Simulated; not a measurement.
# Mn2F6, r2SCAN +U: a self-consistent calculation at fixed positions

Program: an electronic-structure code (development build), plane waves with its own PAW datasets. The cell is a known structure type with other elements put in, at an estimated volume. It was generated, and needn't be a real material.

## Input

Lengths are in Å, energies in eV and positions fractional. Keys for the starting density, mixing and convergence are left out.

```yaml
crystal:
  lattice:
    - [5.015886, 0.0, 0.0]
    - [-2.507943, 1.447964, 4.520118]
    - [2.507943, -4.343891, 0.0]
  atoms:
    - { symbol: Mn, position: [0.0, 0.0, 0.0], spin: 4.5 }
    - { symbol: Mn, position: [0.5, 0.5, 0.5], spin: -4.5 }
    - { symbol: F, position: [0.1244, 0.25, 0.75], spin: 0.0 }
    - { symbol: F, position: [0.75, 0.25, 0.3756], spin: 0.0 }
    - { symbol: F, position: [0.3756, 0.25, 0.1244], spin: 0.0 }
    - { symbol: F, position: [0.8756, 0.75, 0.25], spin: 0.0 }
    - { symbol: F, position: [0.25, 0.75, 0.6244], spin: 0.0 }
    - { symbol: F, position: [0.6244, 0.75, 0.8756], spin: 0.0 }
kpoints:
  mp_grid: { grid: [4, 4, 4], shift: [0.0, 0.5, 0.0] }
magnetization:
  spin_polarized: true
scf:
  occupations: { method: gaussian, width: 0.0177 }
hamiltonian:
  pseudopotentials: { kind: paw }
  xc: r2scan
  hubbard:
    projectors: all-electron-ortho-atomic
    sites: [{ species: Mn, l: d, u_eff: 4.75 }]
    double_counting: amf
basis:
  ecutwfc: 500
```

## Result

- Free energy: -12676.7374 eV per cell, -1584.5922 eV per atom (its zero depends on the PAW datasets)
- Energy extrapolated to zero smearing: -12676.7374 eV per cell
- Valence electrons: 72
- k-points at the start of the run: 32 (the crystal's symmetry wasn't imposed)
- Spin: collinear, with every site's spin moment under 0.01 μB

Electrons near each atom are the smooth valence density's integral over a sphere (radii in Å: Mn 1.40, F 0.96). The spheres may overlap, only waves up to 11 Å⁻¹ are summed, and the values aren't ionic charges.

| Atom | Electrons |
|---|---|
| Mn 1 | 14.84 |
| Mn 2 | 14.84 |
| F 3 | 6.77 |
| F 4 | 6.77 |
| F 5 | 6.76 |
| F 6 | 6.77 |
| F 7 | 6.77 |
| F 8 | 6.76 |

Long-wave Fourier components of the smooth valence density, as its integral over the cell times exp(-iG·r), in electrons:

| h k l | d, Å | Re | Im |
|---|---|---|---|
| 0 1 -1 | 3.658 | 27.0 | 0.00 |
| 1 0 1 | 3.658 | 27.0 | 0.00 |
| 1 -1 0 | 3.658 | 27.0 | 0.00 |
| 0 1 1 | 2.672 | 14.6 | 0.00 |
| 1 1 0 | 2.672 | 14.6 | 0.00 |
| 1 -2 1 | 2.672 | 14.5 | 0.00 |
| 1 0 -1 | 2.508 | 4.16 | 0.00 |
| 1 -1 2 | 2.508 | 4.13 | 0.00 |
| 2 -1 1 | 2.508 | 4.13 | 0.00 |
| 0 2 -1 | 2.300 | -0.03 | 0.00 |
| 1 -2 0 | 2.300 | 0.03 | 0.00 |
| 0 2 0 | 2.260 | -10.4 | 0.00 |
| 1 1 -1 | 2.193 | -21.3 | 0.00 |
| 1 -2 2 | 2.193 | 21.2 | 0.00 |

This state isn't known to be the ground state.
